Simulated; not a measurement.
# SbLiS4Co, r2SCAN +U: a self-consistent calculation at fixed positions

Program: an electronic-structure code (development build), plane waves with its own PAW datasets. The cell is a known structure type with other elements put in, at an estimated volume. It was generated, and needn't be a real material.

## Input

Lengths are in Å, energies in eV and positions fractional. Keys for the starting density, mixing and convergence are left out.

```yaml
crystal:
  lattice:
    - [0.0, 5.8031644, 0.0]
    - [5.8031644, 0.0, 0.0]
    - [2.9015827, 2.9015827, -4.50761648]
  atoms:
    - { symbol: Sb, position: [0.75, 0.25, 0.5] }
    - { symbol: Li, position: [0.5, 0.5, 0.0] }
    - { symbol: S, position: [0.412, 0.9223, 0.7304] }
    - { symbol: S, position: [0.0777, 0.1424, 0.2696] }
    - { symbol: S, position: [0.8576, 0.3473, 0.7304] }
    - { symbol: S, position: [0.6527, 0.588, 0.2696] }
    - { symbol: Co, position: [0.0, 0.0, 0.0] }
kpoints:
  mp_grid: { grid: [4, 4, 4], shift: [0.0, 0.0, 0.5] }
magnetization:
  spin_polarized: true
scf:
  occupations: { method: fermi_dirac, width: 0.0525 }
hamiltonian:
  pseudopotentials: { kind: paw }
  xc: r2scan
  hubbard:
    projectors: all-electron-ortho-atomic
    sites: [{ species: Co, l: d, u_eff: 6.03 }]
basis:
  ecutwfc: 500
```

## Result

- Free energy: -15457.9093 eV per cell, -2208.2728 eV per atom (its zero depends on the PAW datasets)
- Energy extrapolated to zero smearing: -15457.9093 eV per cell
- Valence electrons: 59
- k-points at the start of the run: 32 (the crystal's symmetry wasn't imposed)
- Spin: collinear
- Total spin moment of the cell: about 3.0 μB

Electrons near each atom are the smooth valence density's integral over a sphere (radii in Å: Sb 1.40, Li 1.40, S 1.32, Co 1.39). The spheres may overlap, only waves up to 11 Å⁻¹ are summed, and the values aren't ionic charges. The spin moments are the program's own, from other spheres that don't overlap.

| Atom | Electrons | Spin moment, μB |
|---|---|---|
| Sb 1 | 14.47 | 0.00 |
| Li 2 | 2.82 | 0.00 |
| S 3 | 5.73 | 0.02 |
| S 4 | 5.73 | 0.02 |
| S 5 | 5.73 | 0.02 |
| S 6 | 5.73 | 0.02 |
| Co 7 | 16.16 | 2.69 |

Eigenvalues of the Hubbard occupation matrices (spin up; spin down):

- Co 7 3d: 0.99 1.00 1.00 1.00 1.00; 0.07 0.07 0.10 0.99 0.99

Long-wave Fourier components of the smooth valence density, as its integral over the cell times exp(-iG·r), in electrons:

| h k l | d, Å | Re | Im |
|---|---|---|---|
| 0 1 1 | 4.880 | 12.8 | 14.4 |
| 1 0 1 | 4.880 | 12.8 | -14.4 |
| 0 1 0 | 4.880 | 12.8 | -14.4 |
| 1 0 0 | 4.880 | 12.8 | 14.4 |
| 0 0 1 | 4.508 | 3.18 | 0.00 |
| 1 -1 0 | 4.104 | 4.73 | 0.00 |
| 1 1 1 | 4.104 | 4.73 | 0.00 |
| 1 1 2 | 3.034 | 23.2 | 10.4 |
| 1 -1 1 | 3.034 | 23.2 | -10.4 |
| 1 -1 -1 | 3.034 | 23.2 | 10.4 |
| 1 1 0 | 3.034 | 23.2 | -10.4 |
| 0 2 1 | 2.902 | 13.4 | 0.00 |
| 2 0 1 | 2.902 | 13.4 | 0.00 |
| 0 1 2 | 2.668 | 9.67 | -6.85 |

This state isn't known to be the ground state.
